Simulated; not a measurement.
# Zn6La2P6, PBE: a self-consistent calculation at fixed positions

Program: an electronic-structure code (development build), plane waves with its own PAW datasets. The cell is a known structure type with other elements put in, at an estimated volume. It was generated, and needn't be a real material.

## Input

Lengths are in Å, energies in eV and positions fractional. Keys for the starting density, mixing and convergence are left out.

```yaml
crystal:
  lattice:
    - [4.001294, 0.0, 0.0]
    - [-2.000647, 3.465224, 0.0]
    - [0.0, 0.0, 19.604934]
  atoms:
    - { symbol: Zn, position: [0.3333, 0.6667, 0.12724] }
    - { symbol: Zn, position: [0.6666, 0.3333, 0.62724] }
    - { symbol: Zn, position: [0.3333, 0.6667, 0.37276] }
    - { symbol: Zn, position: [0.6667, 0.3334, 0.87276] }
    - { symbol: La, position: [0.0, 0.0, 0.0] }
    - { symbol: La, position: [0.0, 0.0, 0.5] }
    - { symbol: P, position: [0.3333, 0.6667, 0.57775] }
    - { symbol: P, position: [0.6666, 0.3333, 0.07775] }
    - { symbol: P, position: [0.3333, 0.6667, 0.92225] }
    - { symbol: P, position: [0.6667, 0.3334, 0.42225] }
    - { symbol: Zn, position: [0.3333, 0.6667, 0.75] }
    - { symbol: Zn, position: [0.6666, 0.3333, 0.25] }
    - { symbol: P, position: [0.3333, 0.6667, 0.25] }
    - { symbol: P, position: [0.6666, 0.3333, 0.75] }
kpoints:
  mp_grid: { grid: [5, 5, 1], shift: [0.0, 0.0, 0.0] }
magnetization:
  spin_polarized: false
scf:
  occupations: { method: gaussian, width: 0.0735 }
  lower_state_search: "off"
hamiltonian:
  pseudopotentials: { kind: paw }
  xc: pbe
basis:
  ecutwfc: 420
```

## Result

- Free energy: -36956.1115 eV per cell, -2639.7223 eV per atom (its zero depends on the PAW datasets)
- Energy extrapolated to zero smearing: -36956.1115 eV per cell
- Valence electrons: 124
- k-points at the start of the run: 13
- Spin: not polarised

Electrons near each atom are the smooth valence density's integral over a sphere (radii in Å: Zn 1.40, La 1.40, P 1.39). The spheres may overlap, only waves up to 11 Å⁻¹ are summed, and the values aren't ionic charges.

| Atom | Electrons |
|---|---|
| Zn 1 | 11.28 |
| Zn 2 | 11.28 |
| Zn 3 | 11.28 |
| Zn 4 | 11.28 |
| La 5 | 8.44 |
| La 6 | 8.44 |
| P 7 | 4.73 |
| P 8 | 4.73 |
| P 9 | 4.73 |
| P 10 | 4.73 |
| Zn 11 | 11.43 |
| Zn 12 | 11.43 |
| P 13 | 4.75 |
| P 14 | 4.75 |

Long-wave Fourier components of the smooth valence density, as its integral over the cell times exp(-iG·r), in electrons:

| h k l | d, Å | Re | Im |
|---|---|---|---|
| 0 0 2 | 9.803 | -3.54 | 0.00 |
| 0 0 4 | 4.901 | -3.96 | 0.00 |
| 0 1 0 | 3.465 | -24.3 | 0.00 |
| 1 0 0 | 3.465 | -24.3 | -0.01 |
| 1 -1 0 | 3.465 | -24.3 | -0.01 |
| 0 1 1 | 3.412 | 6.97 | 0.00 |
| 0 1 -1 | 3.412 | -6.98 | 0.00 |
| 1 0 1 | 3.412 | -6.98 | 0.00 |
| 1 0 -1 | 3.412 | 6.98 | 0.00 |
| 1 -1 1 | 3.412 | 6.98 | 0.00 |
| 1 -1 -1 | 3.412 | -6.98 | 0.00 |
| 0 0 6 | 3.268 | -18.2 | 0.00 |
| 0 1 2 | 3.267 | 18.1 | -0.01 |
| 0 1 -2 | 3.267 | 18.1 | 0.01 |

This state isn't known to be the ground state.
